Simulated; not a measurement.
# Hg2SeCl6, a composed functional: a self-consistent calculation at fixed positions

Program: an electronic-structure code (development build), plane waves with its own PAW datasets. The cell is a crystal's, with a point defect. It was generated, and needn't be a real material.

## Input

Lengths are in Å, energies in eV and positions fractional. Keys for the starting density, mixing and convergence are left out.

```yaml
crystal:
  lattice:
    - [-0.088264, 4.973416, 4.874127]
    - [4.868335, -0.069997, 4.855859]
    - [4.969421, 5.056235, -0.171083]
  atoms:
    - { symbol: Hg, position: [0.250987, 0.256401, 0.237798] }
    - { symbol: Hg, position: [0.73829, 0.755, 0.749368] }
    - { symbol: Se, position: [0.999103, 0.993701, 0.006039] }
    - { symbol: Cl, position: [0.758146, 0.240667, 0.248142] }
    - { symbol: Cl, position: [0.239644, 0.755903, 0.238849] }
    - { symbol: Cl, position: [0.231152, 0.766622, 0.766333] }
    - { symbol: Cl, position: [0.753153, 0.231617, 0.770948] }
    - { symbol: Cl, position: [0.257491, 0.232525, 0.763187] }
    - { symbol: Cl, position: [0.752505, 0.774626, 0.234132] }
kpoints:
  mp_grid: { grid: [3, 3, 3], shift: [0.0, 0.5, 0.0] }
magnetization:
  spin_polarized: false
scf:
  occupations: { method: fermi_dirac }
  lower_state_search: "off"
hamiltonian:
  pseudopotentials: { kind: paw }
  xc:
    exchange: { pbe: { weight: 1.0, kappa: 0.746, mu: 0.2688 } }
    correlation: pbesol
basis:
  ecutwfc: 420
```

## Result

- Free energy: -39861.9744 eV per cell, -4429.1083 eV per atom (its zero depends on the PAW datasets)
- Energy extrapolated to zero smearing: -39861.8891 eV per cell
- Valence electrons: 98
- k-points at the start of the run: 14
- Spin: not polarised

Electrons near each atom are the smooth valence density's integral over a sphere (radii in Å: Hg 1.40, Se 1.40, Cl 1.28). The spheres may overlap, only waves up to 11 Å⁻¹ are summed, and the values aren't ionic charges.

| Atom | Electrons |
|---|---|
| Hg 1 | 18.28 |
| Hg 2 | 18.29 |
| Se 3 | 14.92 |
| Cl 4 | 6.13 |
| Cl 5 | 6.13 |
| Cl 6 | 6.16 |
| Cl 7 | 6.12 |
| Cl 8 | 6.12 |
| Cl 9 | 6.16 |

Long-wave Fourier components of the smooth valence density, as its integral over the cell times exp(-iG·r), in electrons:

| h k l | d, Å | Re | Im |
|---|---|---|---|
| 0 0 1 | 5.896 | 18.1 | -0.52 |
| 1 0 0 | 5.768 | 13.8 | 0.08 |
| 0 1 0 | 5.736 | 17.1 | 0.46 |
| 1 1 1 | 5.630 | 15.8 | 0.04 |
| 1 0 1 | 5.048 | -8.72 | -3.18 |
| 0 1 1 | 4.960 | -8.71 | 0.56 |
| 1 1 0 | 4.946 | -8.76 | 2.04 |
| 0 1 -1 | 3.588 | 31.6 | -1.38 |
| 1 0 -1 | 3.571 | 31.2 | 0.45 |
| 1 1 2 | 3.541 | 31.2 | 2.21 |
| 1 -1 0 | 3.535 | 31.1 | 1.14 |
| 2 1 1 | 3.480 | 30.8 | 2.34 |
| 1 2 1 | 3.438 | 30.9 | 2.21 |
| 1 0 2 | 3.072 | 9.80 | -0.81 |

This state isn't known to be the ground state.
